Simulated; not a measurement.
# F6NaBiCs2, BLYP: a self-consistent calculation at fixed positions

Program: an electronic-structure code (development build), plane waves with its own PAW datasets. The cell is a slab in vacuum. It was generated, and needn't be a real material.

## Input

Lengths are in Å, energies in eV and positions fractional. Keys for the starting density, mixing and convergence are left out.

```yaml
crystal:
  lattice:
    - [6.473663, 0.0, 0.0]
    - [0.139638, 9.413711, 0.0]
    - [0.0, 0.0, 18.94057192]
  atoms:
    - { symbol: F, position: [0.893297, 0.388568, 0.45946795] }
    - { symbol: F, position: [0.601418, 0.599785, 0.54755351] }
    - { symbol: F, position: [0.885294, 0.878409, 0.46077153] }
    - { symbol: F, position: [0.562775, 0.144891, 0.53915248] }
    - { symbol: F, position: [0.395081, 0.909844, 0.45112872] }
    - { symbol: F, position: [0.349094, 0.377894, 0.44877209] }
    - { symbol: Na, position: [0.620519, 0.879818, 0.55082623] }
    - { symbol: Bi, position: [0.601538, 0.368303, 0.55122791] }
    - { symbol: Cs, position: [0.114603, 0.634972, 0.55100828] }
    - { symbol: Cs, position: [0.089993, 0.105726, 0.5363616] }
kpoints:
  mp_grid: { grid: [3, 2, 1], shift: [0.0, 0.5, 0.0] }
magnetization:
  spin_polarized: false
scf:
  occupations: { method: cold, width: 0.0203 }
  lower_state_search: "off"
hamiltonian:
  pseudopotentials: { kind: paw }
  xc: blyp
efield:
  axis: 3
  dipole_correction: true
basis:
  ecutwfc: 420
```

## Result

- Free energy: -30160.3092 eV per cell, -3016.0309 eV per atom (its zero depends on the PAW datasets)
- Energy extrapolated to zero smearing: -30160.3081 eV per cell
- Valence electrons: 84
- k-points at the start of the run: 3
- Spin: not polarised

Electrons near each atom are the smooth valence density's integral over a sphere (radii in Å: F 0.96, Na 1.40, Bi 1.40, Cs 1.40). The spheres may overlap, only waves up to 11 Å⁻¹ are summed, and the values aren't ionic charges.

| Atom | Electrons |
|---|---|
| F 1 | 6.52 |
| F 2 | 6.66 |
| F 3 | 6.57 |
| F 4 | 6.67 |
| F 5 | 6.54 |
| F 6 | 6.51 |
| Na 7 | 8.19 |
| Bi 8 | 12.55 |
| Cs 9 | 6.64 |
| Cs 10 | 6.65 |

Long-wave Fourier components of the smooth valence density, as its integral over the cell times exp(-iG·r), in electrons:

| h k l | d, Å | Re | Im |
|---|---|---|---|
| 0 0 1 | 18.941 | -79.4 | 7.45 |
| 0 0 2 | 9.470 | 66.4 | -13.1 |
| 0 1 0 | 9.414 | -2.69 | -5.22 |
| 0 1 1 | 8.430 | 2.70 | 3.00 |
| 0 1 -1 | 8.430 | 1.72 | 6.95 |
| 0 1 2 | 6.676 | -1.81 | -0.94 |
| 0 1 -2 | 6.676 | -0.06 | -7.71 |
| 1 0 0 | 6.473 | -15.7 | 10.6 |
| 0 0 3 | 6.314 | -47.7 | 16.0 |
| 1 0 1 | 6.125 | 10.3 | -15.1 |
| 1 0 -1 | 6.125 | 19.3 | -5.31 |
| 1 1 0 | 5.371 | 1.84 | 3.00 |
| 1 0 2 | 5.344 | -3.63 | 18.4 |
| 1 0 -2 | 5.344 | -20.4 | -0.26 |

This state isn't known to be the ground state.
